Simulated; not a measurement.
# NiCr2S4Se, r2SCAN +U with spin-orbit coupling: a self-consistent calculation at fixed positions

Program: an electronic-structure code (development build), plane waves with its own PAW datasets. The cell is a crystal's, with a point defect. It was generated, and needn't be a real material.

## Input

Lengths are in Å, energies in eV and positions fractional. Keys for the starting density, mixing and convergence are left out.

```yaml
crystal:
  lattice:
    - [0.000856, 3.678199, -0.000517]
    - [6.388845, 0.001487, 0.001971]
    - [-3.086059, 1.839224, -5.993507]
  atoms:
    - { symbol: Ni, position: [0.507423, 0.479775, 0.976031], spin: 2, spin_axis: [-0.44164, 0.26321, -0.85772] }
    - { symbol: Cr, position: [0.242341, 0.77556, 0.544163], spin: -3, spin_axis: [-0.44164, 0.26321, -0.85772] }
    - { symbol: Cr, position: [0.719484, 0.206737, 0.485085], spin: 3, spin_axis: [-0.44164, 0.26321, -0.85772] }
    - { symbol: S, position: [0.842491, 0.488915, 0.262165] }
    - { symbol: S, position: [0.136268, 0.53416, 0.717343] }
    - { symbol: S, position: [0.414065, 0.93066, 0.1861] }
    - { symbol: S, position: [0.642135, 0.046488, 0.743483] }
    - { symbol: Se, position: [0.010385, 0.956109, 0.974983] }
kpoints:
  mp_grid: { grid: [5, 3, 3], shift: [0.5, 0.0, 0.0] }
magnetization:
  noncollinear: true
  spin_orbit: true
scf:
  occupations: { method: fermi_dirac }
hamiltonian:
  pseudopotentials: { kind: paw_fr }
  xc: r2scan
  hubbard:
    projectors: all-electron-ortho-atomic
    sites: [{ species: Cr, l: d, u_eff: 6.28 }]
total_charge: 1
basis:
  ecutwfc: 500
```

## Result

- Free energy: -21710.1398 eV per cell, -2713.7675 eV per atom (its zero depends on the PAW datasets)
- Energy extrapolated to zero smearing: -21710.1150 eV per cell
- Valence electrons: 85
- k-points at the start of the run: 45
- Spin: spinor wavefunctions
- Total spin moment of the cell: about (-1.3, 0.8, -2.5) μB

Electrons near each atom are the smooth valence density's integral over a sphere (radii in Å: Ni 1.38, Cr 1.40, S 1.32, Se 1.40). The spheres may overlap, only waves up to 11 Å⁻¹ are summed, and the values aren't ionic charges. The spin moments are the program's own, under a smooth weight round each atom that overlaps its neighbours', so an atom can show some of a neighbour's spin and they needn't add up to the total.

| Atom | Electrons | Spin moment (x, y, z), μB |
|---|---|---|
| Ni 1 | 16.96 | -0.64, 0.38, -1.25 |
| Cr 2 | 13.05 | 1.47, -0.87, 2.85 |
| Cr 3 | 12.99 | -1.67, 1.00, -3.25 |
| S 4 | 5.21 | -0.07, 0.04, -0.13 |
| S 5 | 5.35 | -0.03, 0.02, -0.05 |
| S 6 | 5.32 | -0.03, 0.02, -0.06 |
| S 7 | 5.46 | -0.04, 0.02, -0.07 |
| Se 8 | 14.94 | -0.07, 0.04, -0.14 |

Eigenvalues of the Hubbard occupation matrices (spin and orbital together):

- Cr 2 3d: 0.03 0.04 0.06 0.10 0.14 0.29 0.95 0.97 0.99 0.99
- Cr 3 3d: 0.01 0.02 0.03 0.05 0.07 0.83 0.90 0.98 0.98 0.99

Long-wave Fourier components of the smooth valence density, as its integral over the cell times exp(-iG·r), in electrons:

| h k l | d, Å | Re | Im |
|---|---|---|---|
| 0 0 1 | 5.992 | 6.42 | 7.17 |
| 0 1 0 | 5.679 | 1.77 | 3.22 |
| 0 1 -1 | 5.596 | -2.30 | 1.74 |
| 1 0 1 | 3.517 | 2.12 | -0.08 |
| 1 0 0 | 3.516 | -5.06 | 1.07 |
| 0 1 1 | 3.414 | -8.07 | 2.34 |
| 0 1 -2 | 3.360 | -5.67 | 2.28 |
| 0 2 -1 | 3.194 | 37.2 | 10.2 |
| 1 1 0 | 3.188 | 37.6 | 7.04 |
| 1 -1 1 | 3.187 | 37.9 | -3.55 |
| 0 0 2 | 2.996 | 30.8 | 1.39 |
| 0 2 0 | 2.840 | 13.1 | 6.56 |
| 1 1 1 | 2.825 | -1.73 | 4.58 |
| 1 -1 0 | 2.824 | -2.74 | -6.27 |

This state isn't known to be the ground state.
